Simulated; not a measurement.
# VODy3, PBE0: a self-consistent calculation at fixed positions

Program: an electronic-structure code (development build), plane waves with its own PAW datasets. The cell is a known structure type with other elements put in, at an estimated volume. It was generated, and needn't be a real material.

## Input

Lengths are in Å, energies in eV and positions fractional. Keys for the starting density, mixing and convergence are left out.

```yaml
crystal:
  lattice:
    - [4.747252, 0.0, 0.0]
    - [0.0, 4.747252, 0.0]
    - [0.0, 0.0, 4.747252]
  atoms:
    - { symbol: V, position: [0.0, 0.0, 0.0], spin: 2.0 }
    - { symbol: O, position: [0.5, 0.5, 0.5] }
    - { symbol: Dy, position: [0.0, 0.5, 0.5], spin: -5.0 }
    - { symbol: Dy, position: [0.5, 0.0, 0.5], spin: 5.0 }
    - { symbol: Dy, position: [0.5, 0.5, 0.0], spin: -5.0 }
kpoints:
  mp_grid: { grid: [4, 4, 4], shift: [0, 0, 0] }
magnetization:
  spin_polarized: true
scf:
  occupations: { method: fermi_dirac, width: 0.0732 }
hamiltonian:
  pseudopotentials: { kind: paw }
  xc: pbe0
basis:
  ecutwfc: 420
```

## Result

- Free energy: -35294.8004 eV per cell, -7058.9601 eV per atom (its zero depends on the PAW datasets)
- Energy extrapolated to zero smearing: -35294.7977 eV per cell
- Valence electrons: 79
- k-points at the start of the run: 18
- Spin: collinear
- Total spin moment of the cell: about -2.4 μB

Electrons near each atom are the smooth valence density's integral over a sphere (radii in Å: V 1.40, O 0.95, Dy 1.40). The spheres may overlap, only waves up to 11 Å⁻¹ are summed, and the values aren't ionic charges. The spin moments are the program's own, from other spheres that don't overlap.

| Atom | Electrons | Spin moment, μB |
|---|---|---|
| V 1 | 11.73 | 2.84 |
| O 2 | 5.77 | 0.00 |
| Dy 3 | 17.82 | -5.05 |
| Dy 4 | 17.80 | 4.97 |
| Dy 5 | 17.82 | -5.05 |

Long-wave Fourier components of the smooth valence density, as its integral over the cell times exp(-iG·r), in electrons:

| h k l | d, Å | Re | Im |
|---|---|---|---|
| 0 0 1 | 4.747 | -10.6 | 0.00 |
| 0 1 0 | 4.747 | -10.6 | 0.00 |
| 1 0 0 | 4.747 | -10.6 | 0.00 |
| 0 1 1 | 3.357 | 0.15 | 0.00 |
| 0 1 -1 | 3.357 | 0.16 | 0.00 |
| 1 0 1 | 3.357 | 0.15 | 0.00 |
| 1 0 -1 | 3.357 | 0.15 | 0.00 |
| 1 1 0 | 3.357 | 0.16 | 0.00 |
| 1 -1 0 | 3.357 | 0.16 | 0.00 |
| 1 1 1 | 2.741 | 38.3 | 0.00 |
| 1 1 -1 | 2.741 | 38.3 | 0.00 |
| 1 -1 1 | 2.741 | 38.3 | 0.00 |
| 1 -1 -1 | 2.741 | 38.3 | 0.00 |
| 0 0 2 | 2.374 | 41.4 | 0.00 |

This state isn't known to be the ground state. A hybrid can settle in a wrong state on a partly filled d or f shell, so these values are doubtful.
